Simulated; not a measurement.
# Hg2Yb, r2SCAN +U with spin-orbit coupling: a self-consistent calculation at fixed positions

Program: an electronic-structure code (development build), plane waves with its own PAW datasets. The cell is a known structure type with other elements put in, at an estimated volume. It was generated, and needn't be a real material.

## Input

Lengths are in Å, energies in eV and positions fractional. Keys for the starting density, mixing and convergence are left out.

```yaml
crystal:
  lattice:
    - [2.395117, 4.148463, 0.0]
    - [-2.395117, 4.148463, 0.0]
    - [0.0, 0.0, 3.442168]
  atoms:
    - { symbol: Hg, position: [0.3333, 0.3334, 0.5] }
    - { symbol: Hg, position: [0.6666, 0.6667, 0.5] }
    - { symbol: Yb, position: [0.0, 0.0, 0.0], spin: 1, spin_axis: [0.0, 0.0, 1.0] }
kpoints:
  mp_grid: { grid: [4, 4, 5], shift: [0.0, 0.0, 0.0] }
magnetization:
  noncollinear: true
  spin_orbit: true
scf:
  occupations: { method: fermi_dirac }
hamiltonian:
  pseudopotentials: { kind: paw_fr }
  xc: r2scan
  hubbard:
    projectors: all-electron-ortho-atomic
    sites: [{ species: Yb, l: f, u_eff: 5.32 }]
basis:
  ecutwfc: 500
```

## Result

- Free energy: -41389.0826 eV per cell, -13796.3609 eV per atom (its zero depends on the PAW datasets)
- Energy extrapolated to zero smearing: -41389.0562 eV per cell
- Valence electrons: 64
- k-points at the start of the run: 30
- Spin: spinor wavefunctions, with every site's spin moment under 0.01 μB

Electrons near each atom are the smooth valence density's integral over a sphere (radii in Å: Hg 1.40, Yb 1.40). The spheres may overlap, only waves up to 11 Å⁻¹ are summed, and the values aren't ionic charges.

| Atom | Electrons |
|---|---|
| Hg 1 | 18.77 |
| Hg 2 | 18.77 |
| Yb 3 | 22.08 |

Eigenvalues of the Hubbard occupation matrices (spin and orbital together):

- Yb 3 4f: 0.99 0.99 0.99 0.99 0.99 0.99 0.99 0.99 1.00 1.00 1.00 1.00 1.00 1.00

Long-wave Fourier components of the smooth valence density, as its integral over the cell times exp(-iG·r), in electrons:

| h k l | d, Å | Re | Im |
|---|---|---|---|
| 0 1 0 | 4.149 | 3.77 | 0.00 |
| 1 0 0 | 4.149 | 3.77 | 0.00 |
| 1 1 0 | 4.149 | 3.78 | 0.00 |
| 0 0 1 | 3.442 | -10.0 | 0.00 |
| 0 1 1 | 2.649 | 26.4 | 0.00 |
| 0 1 -1 | 2.649 | 26.4 | 0.00 |
| 1 0 1 | 2.649 | 26.4 | 0.00 |
| 1 0 -1 | 2.649 | 26.4 | 0.00 |
| 1 1 1 | 2.649 | 26.4 | 0.00 |
| 1 1 -1 | 2.649 | 26.4 | 0.00 |
| 1 -1 0 | 2.395 | 33.9 | 0.01 |
| 1 2 0 | 2.395 | 33.9 | -0.01 |
| 2 1 0 | 2.395 | 33.9 | 0.01 |
| 0 2 0 | 2.074 | 4.32 | 0.01 |

This state isn't known to be the ground state.
